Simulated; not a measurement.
# Si2Cu2Lu2, PBE: a self-consistent calculation at fixed positions

Program: an electronic-structure code (development build), plane waves with its own PAW datasets. The cell is strained, with displaced atoms. It was generated, and needn't be a real material.

## Input

Lengths are in Å, energies in eV and positions fractional. Keys for the starting density, mixing and convergence are left out.

```yaml
crystal:
  lattice:
    - [2.008557, 3.416689, -0.008985]
    - [-2.037689, 3.433509, -0.014459]
    - [0.009331, -0.023072, 6.894139]
  atoms:
    - { symbol: Si, position: [0.358982, 0.300942, 0.790688] }
    - { symbol: Si, position: [0.666798, 0.660617, 0.246364] }
    - { symbol: Cu, position: [0.378912, 0.291369, 0.257514] }
    - { symbol: Cu, position: [0.638632, 0.684658, 0.755873] }
    - { symbol: Lu, position: [0.981583, 0.038405, 0.032474] }
    - { symbol: Lu, position: [0.06299, 0.923375, 0.523039] }
kpoints:
  mp_grid: { grid: [5, 5, 3], shift: [0.5, 0.0, 0.0] }
magnetization:
  spin_polarized: false
scf:
  occupations: { method: fermi_dirac }
  lower_state_search: "off"
hamiltonian:
  pseudopotentials: { kind: paw }
  xc: pbe
basis:
  ecutwfc: 420
```

## Result

- Free energy: -43989.3375 eV per cell, -7331.5562 eV per atom (its zero depends on the PAW datasets)
- Energy extrapolated to zero smearing: -43989.3045 eV per cell
- Valence electrons: 96
- k-points at the start of the run: 38
- Spin: not polarised

Electrons near each atom are the smooth valence density's integral over a sphere (radii in Å: Si 1.40, Cu 1.40, Lu 1.40). The spheres may overlap, only waves up to 11 Å⁻¹ are summed, and the values aren't ionic charges.

| Atom | Electrons |
|---|---|
| Si 1 | 3.79 |
| Si 2 | 3.83 |
| Cu 3 | 19.08 |
| Cu 4 | 19.03 |
| Lu 5 | 23.19 |
| Lu 6 | 22.99 |

Long-wave Fourier components of the smooth valence density, as the integral over the cell of the density times exp(-iG·r), in electrons:

| h k l | d, Å | Re | Im |
|---|---|---|---|
| 0 0 1 | 6.894 | 0.49 | -1.43 |
| 0 1 0 | 3.497 | 23.2 | 3.24 |
| 1 0 0 | 3.471 | 12.6 | -3.70 |
| 0 0 2 | 3.447 | 1.10 | -9.41 |
| 1 1 0 | 3.425 | 20.9 | -1.11 |
| 0 1 -1 | 3.126 | 28.9 | -8.30 |
| 0 1 1 | 3.111 | -26.5 | -14.3 |
| 1 0 -1 | 3.102 | 19.1 | 9.52 |
| 1 0 1 | 3.099 | -17.0 | 9.19 |
| 1 1 -1 | 3.076 | -23.7 | -3.93 |
| 1 1 1 | 3.059 | 23.0 | -5.01 |
| 0 1 -2 | 2.462 | 34.0 | 14.3 |
| 0 1 2 | 2.448 | 36.1 | -6.31 |
| 1 0 -2 | 2.447 | 45.9 | 6.49 |

This state isn't known to be the ground state.
